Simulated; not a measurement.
# La2O2I2, PBE: a self-consistent calculation at fixed positions

Program: an electronic-structure code (development build), plane waves with its own PAW datasets. The cell is a known structure type with other elements put in, at an estimated volume. It was generated, and needn't be a real material.

## Input

Lengths are in Å, energies in eV and positions fractional. Keys for the starting density, mixing and convergence are left out.

```yaml
crystal:
  lattice:
    - [3.947452, 0.0, 0.0]
    - [0.0, 3.947452, 0.0]
    - [0.0, 0.0, 9.081215]
  atoms:
    - { symbol: La, position: [0.0, 0.5, 0.12] }
    - { symbol: La, position: [0.5, 0.0, 0.88] }
    - { symbol: O, position: [0.0, 0.0, 0.0] }
    - { symbol: O, position: [0.5, 0.5, 0.0] }
    - { symbol: I, position: [0.0, 0.5, 0.675] }
    - { symbol: I, position: [0.5, 0.0, 0.325] }
kpoints:
  mp_grid: { grid: [5, 5, 2], shift: [0.0, 0.0, 0.0] }
magnetization:
  spin_polarized: false
scf:
  occupations: { method: fermi_dirac, width: 0.0112 }
  lower_state_search: "off"
hamiltonian:
  pseudopotentials: { kind: paw }
  xc: pbe
basis:
  ecutwfc: 420
```

## Result

- Free energy: -28671.4525 eV per cell, -4778.5754 eV per atom (its zero depends on the PAW datasets)
- Energy extrapolated to zero smearing: -28671.4525 eV per cell
- Valence electrons: 68
- k-points at the start of the run: 12
- Spin: not polarised

Electrons near each atom are the smooth valence density's integral over a sphere (radii in Å: La 1.40, O 0.95, I 1.40). The spheres may overlap, only waves up to 11 Å⁻¹ are summed, and the values aren't ionic charges.

| Atom | Electrons |
|---|---|
| La 1 | 8.51 |
| La 2 | 8.51 |
| O 3 | 5.83 |
| O 4 | 5.83 |
| I 5 | 15.18 |
| I 6 | 15.18 |

Long-wave Fourier components of the smooth valence density, as its integral over the cell times exp(-iG·r), in electrons:

| h k l | d, Å | Re | Im |
|---|---|---|---|
| 0 0 1 | 9.081 | 11.3 | 0.00 |
| 0 0 2 | 4.541 | -3.98 | 0.00 |
| 0 1 1 | 3.620 | 0.00 | -13.6 |
| 0 1 -1 | 3.620 | 0.00 | 13.6 |
| 1 0 1 | 3.620 | 0.00 | 13.6 |
| 1 0 -1 | 3.620 | 0.00 | -13.6 |
| 0 0 3 | 3.027 | 23.9 | 0.00 |
| 0 1 2 | 2.979 | 0.00 | 24.4 |
| 0 1 -2 | 2.979 | 0.00 | -24.4 |
| 1 0 2 | 2.979 | 0.00 | -24.4 |
| 1 0 -2 | 2.979 | 0.00 | 24.4 |
| 1 1 0 | 2.791 | -17.4 | 0.00 |
| 1 -1 0 | 2.791 | -17.4 | 0.00 |
| 1 1 1 | 2.668 | 11.8 | 0.00 |

This state isn't known to be the ground state.
